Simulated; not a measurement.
# Sb2K2Se4Ir3Hf, a composed functional: a self-consistent calculation at fixed positions

Program: an electronic-structure code (development build), plane waves with its own PAW datasets. The cell is a stack of two films. It was generated, and needn't be a real material.

## Input

Lengths are in Å, energies in eV and positions fractional. Keys for the starting density, mixing and convergence are left out.

```yaml
crystal:
  lattice:
    - [4.092138, -0.03342, -0.04916]
    - [-1.027134, -3.743793, -0.002572]
    - [-0.239439, 0.07999, 19.793526]
  atoms:
    - { symbol: Sb, position: [0.684439, 0.683179, 0.332402] }
    - { symbol: Sb, position: [0.018172, 0.379886, 0.720492] }
    - { symbol: K, position: [0.050202, 0.461925, 0.154561] }
    - { symbol: K, position: [0.361222, 0.072048, 0.533706] }
    - { symbol: Se, position: [0.702622, 0.678557, 0.040621] }
    - { symbol: Se, position: [0.090689, 0.429022, 0.410918] }
    - { symbol: Se, position: [0.392432, 0.045311, 0.271756] }
    - { symbol: Se, position: [0.715293, 0.714318, 0.63484] }
    - { symbol: Ir, position: [0.785272, 0.490731, 0.831063] }
    - { symbol: Ir, position: [0.720874, 0.950657, 0.940371] }
    - { symbol: Ir, position: [0.273574, 0.463261, 0.933773] }
    - { symbol: Hf, position: [0.291672, 0.972156, 0.837057] }
kpoints:
  mp_grid: { grid: [5, 5, 1], shift: [0.0, 0.5, 0.5] }
magnetization:
  spin_polarized: false
scf:
  occupations: { method: fermi_dirac, width: 0.0381 }
  lower_state_search: "off"
hamiltonian:
  pseudopotentials: { kind: paw }
  xc: { exchange: r2scan, correlation: pbesol }
basis:
  ecutwfc: 500
```

## Result

- Free energy: -89676.3886 eV per cell, -7473.0324 eV per atom (its zero depends on the PAW datasets)
- Energy extrapolated to zero smearing: -89676.3695 eV per cell
- Valence electrons: 189
- k-points at the start of the run: 13
- Spin: not polarised

Electrons near each atom are the smooth valence density's integral over a sphere (radii in Å: Sb 1.40, K 1.40, Se 1.40, Ir 1.40, Hf 1.40). The spheres may overlap, only waves up to 11 Å⁻¹ are summed, and the values aren't ionic charges.

| Atom | Electrons |
|---|---|
| Sb 1 | 13.04 |
| Sb 2 | 13.10 |
| K 3 | 7.86 |
| K 4 | 7.86 |
| Se 5 | 15.27 |
| Se 6 | 15.08 |
| Se 7 | 15.27 |
| Se 8 | 15.06 |
| Ir 9 | 16.37 |
| Ir 10 | 16.38 |
| Ir 11 | 16.21 |
| Hf 12 | 24.31 |

Long-wave Fourier components of the smooth valence density, as its integral over the cell times exp(-iG·r), in electrons:

| h k l | d, Å | Re | Im |
|---|---|---|---|
| 0 0 1 | 19.789 | 28.1 | 29.6 |
| 0 0 2 | 9.894 | -9.48 | 49.7 |
| 0 0 3 | 6.596 | 9.21 | 17.8 |
| 0 0 4 | 4.947 | -19.6 | -10.4 |
| 0 0 5 | 3.958 | 2.41 | -17.2 |
| 1 0 0 | 3.954 | -3.91 | 3.97 |
| 1 0 -1 | 3.897 | -5.22 | -2.52 |
| 1 0 1 | 3.859 | -9.37 | 12.8 |
| 0 1 0 | 3.752 | -12.4 | 16.3 |
| 1 0 -2 | 3.704 | -25.1 | 13.9 |
| 0 1 -1 | 3.692 | 4.23 | 7.37 |
| 0 1 1 | 3.681 | 3.07 | 9.46 |
| 1 0 2 | 3.640 | 17.6 | 4.56 |
| 0 1 -2 | 3.517 | -13.7 | 1.70 |

This state isn't known to be the ground state.
